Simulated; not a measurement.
# Fe2Ti2O6, r2SCAN +U: a self-consistent calculation at fixed positions

Program: an electronic-structure code (development build), plane waves with its own PAW datasets. The cell is strained, with displaced atoms. It was generated, and needn't be a real material.

## Input

Lengths are in Å, energies in eV and positions fractional. Keys for the starting density, mixing and convergence are left out.

```yaml
crystal:
  lattice:
    - [-0.034297, -2.883301, 4.08451]
    - [2.345809, -1.584987, -4.051942]
    - [3.338591, 1.70567, 4.089135]
  atoms:
    - { symbol: Fe, position: [0.628442, 0.341097, 0.076971], spin: 4.0 }
    - { symbol: Fe, position: [0.358135, 0.644023, 0.921396], spin: 4.0 }
    - { symbol: Ti, position: [0.854202, 0.151662, 0.430402], spin: 1.0 }
    - { symbol: Ti, position: [0.139741, 0.851603, 0.574311], spin: 1.0 }
    - { symbol: O, position: [0.04794, 0.545927, 0.7533] }
    - { symbol: O, position: [0.451137, 0.253485, 0.741753] }
    - { symbol: O, position: [0.766867, 0.960382, 0.750561] }
    - { symbol: O, position: [0.942426, 0.443958, 0.251486] }
    - { symbol: O, position: [0.566084, 0.755458, 0.247368] }
    - { symbol: O, position: [0.259043, 0.065453, 0.249202] }
kpoints:
  mp_grid: { grid: [4, 4, 4], shift: [0.0, 0.5, 0.5] }
magnetization:
  spin_polarized: true
scf:
  occupations: { method: fermi_dirac, width: 0.0204 }
hamiltonian:
  pseudopotentials: { kind: paw }
  xc: r2scan
  hubbard:
    projectors: all-electron-ortho-atomic
    sites:
      - { species: Fe, l: d, u_eff: 1.0 }
      - { species: Ti, l: d, u_eff: 6.64 }
    double_counting: amf
basis:
  ecutwfc: 500
```

## Result

- Free energy: -17402.8502 eV per cell, -1740.2850 eV per atom (its zero depends on the PAW datasets)
- Energy extrapolated to zero smearing: -17402.8502 eV per cell
- Valence electrons: 92
- k-points at the start of the run: 32
- Spin: collinear
- Total spin moment of the cell: about 8.0 μB

Electrons near each atom are the smooth valence density's integral over a sphere (radii in Å: Fe 1.40, Ti 1.40, O 0.95). The spheres may overlap, only waves up to 11 Å⁻¹ are summed, and the values aren't ionic charges. The spin moments are the program's own, from other spheres that don't overlap.

| Atom | Electrons | Spin moment, μB |
|---|---|---|
| Fe 1 | 15.90 | 3.69 |
| Fe 2 | 15.63 | 3.78 |
| Ti 3 | 11.69 | -0.51 |
| Ti 4 | 11.56 | -0.52 |
| O 5 | 5.81 | 0.15 |
| O 6 | 5.78 | 0.18 |
| O 7 | 5.80 | 0.16 |
| O 8 | 5.82 | 0.14 |
| O 9 | 5.77 | 0.17 |
| O 10 | 5.80 | 0.22 |

Long-wave Fourier components of the smooth valence density, as its integral over the cell times exp(-iG·r), in electrons:

| h k l | d, Å | Re | Im |
|---|---|---|---|
| 0 0 1 | 4.849 | 6.74 | 0.35 |
| 1 0 0 | 4.197 | -5.62 | 0.31 |
| 0 1 0 | 4.157 | -4.55 | -1.94 |
| 1 -1 1 | 4.074 | -5.53 | 0.19 |
| 1 -1 0 | 3.748 | -13.1 | -0.20 |
| 1 0 1 | 3.717 | -12.3 | 0.51 |
| 0 1 -1 | 3.680 | -9.72 | 0.39 |
| 1 0 -1 | 2.815 | -29.7 | -1.73 |
| 0 1 1 | 2.807 | -28.1 | -0.48 |
| 1 -1 2 | 2.728 | -29.9 | -0.50 |
| 1 1 0 | 2.515 | 20.8 | 2.14 |
| 2 -1 1 | 2.498 | 20.8 | 1.74 |
| 1 -2 1 | 2.470 | 20.7 | -1.08 |
| 1 -1 -1 | 2.446 | 2.85 | 0.35 |

This state isn't known to be the ground state.
